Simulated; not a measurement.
# Ba3As4Li4, r2SCAN: a self-consistent calculation at fixed positions

Program: an electronic-structure code (development build), plane waves with its own PAW datasets. The cell is strained, with displaced atoms. It was generated, and needn't be a real material.

## Input

Lengths are in Å, energies in eV and positions fractional. Keys for the starting density, mixing and convergence are left out.

```yaml
crystal:
  lattice:
    - [0.022939, 7.167778, 0.014997]
    - [4.717187, 0.015041, -0.081719]
    - [2.505957, 3.575058, -7.903737]
  atoms:
    - { symbol: Ba, position: [0.000771, 0.000513, 0.000439] }
    - { symbol: Ba, position: [0.626587, 0.137397, 0.731396] }
    - { symbol: Ba, position: [0.368082, 0.858066, 0.271002] }
    - { symbol: As, position: [0.676686, 0.498966, 0.000393] }
    - { symbol: As, position: [0.320105, 0.497296, 0.002792] }
    - { symbol: As, position: [0.211865, 0.215658, 0.571179] }
    - { symbol: As, position: [0.788487, 0.787576, 0.42493] }
    - { symbol: Li, position: [0.622813, 0.313864, 0.35604] }
    - { symbol: Li, position: [0.024363, 0.322306, 0.35403] }
    - { symbol: Li, position: [0.377152, 0.674985, 0.64221] }
    - { symbol: Li, position: [0.982782, 0.674328, 0.647438] }
kpoints:
  mp_grid: { grid: [3, 4, 3], shift: [0.0, 0.5, 0.5] }
magnetization:
  spin_polarized: false
scf:
  occupations: { method: fermi_dirac }
  lower_state_search: "off"
hamiltonian:
  pseudopotentials: { kind: paw }
  xc: r2scan
basis:
  ecutwfc: 500
```

## Result

- Free energy: -38184.4256 eV per cell, -3471.3114 eV per atom (its zero depends on the PAW datasets)
- Energy extrapolated to zero smearing: -38184.4231 eV per cell
- Valence electrons: 102
- k-points at the start of the run: 18
- Spin: not polarised

Electrons near each atom are the smooth valence density's integral over a sphere (radii in Å: Ba 1.40, As 1.40, Li 1.40). The spheres may overlap, only waves up to 11 Å⁻¹ are summed, and the values aren't ionic charges.

| Atom | Electrons |
|---|---|
| Ba 1 | 7.37 |
| Ba 2 | 7.39 |
| Ba 3 | 7.39 |
| As 4 | 14.10 |
| As 5 | 14.10 |
| As 6 | 14.11 |
| As 7 | 14.10 |
| Li 8 | 2.63 |
| Li 9 | 2.63 |
| Li 10 | 2.63 |
| Li 11 | 2.61 |

Long-wave Fourier components of the smooth valence density, as its integral over the cell times exp(-iG·r), in electrons:

| h k l | d, Å | Re | Im |
|---|---|---|---|
| 0 0 1 | 7.867 | 2.37 | -0.61 |
| 1 0 0 | 6.533 | -6.86 | -0.45 |
| 1 0 1 | 6.512 | -6.74 | 0.04 |
| 0 1 1 | 4.560 | -9.06 | -0.11 |
| 0 1 0 | 4.474 | -9.75 | -0.35 |
| 1 0 -1 | 4.241 | -14.5 | 0.24 |
| 1 0 2 | 4.224 | -14.4 | -0.30 |
| 1 1 1 | 3.951 | 26.5 | -0.18 |
| 0 0 2 | 3.933 | 31.0 | 0.00 |
| 1 -1 0 | 3.927 | 26.4 | 0.26 |
| 2 0 1 | 3.584 | 15.6 | 0.40 |
| 1 1 2 | 3.569 | -3.13 | -0.47 |
| 0 1 2 | 3.568 | -31.6 | 0.13 |
| 1 -1 -1 | 3.558 | -3.82 | 0.06 |

This state isn't known to be the ground state.
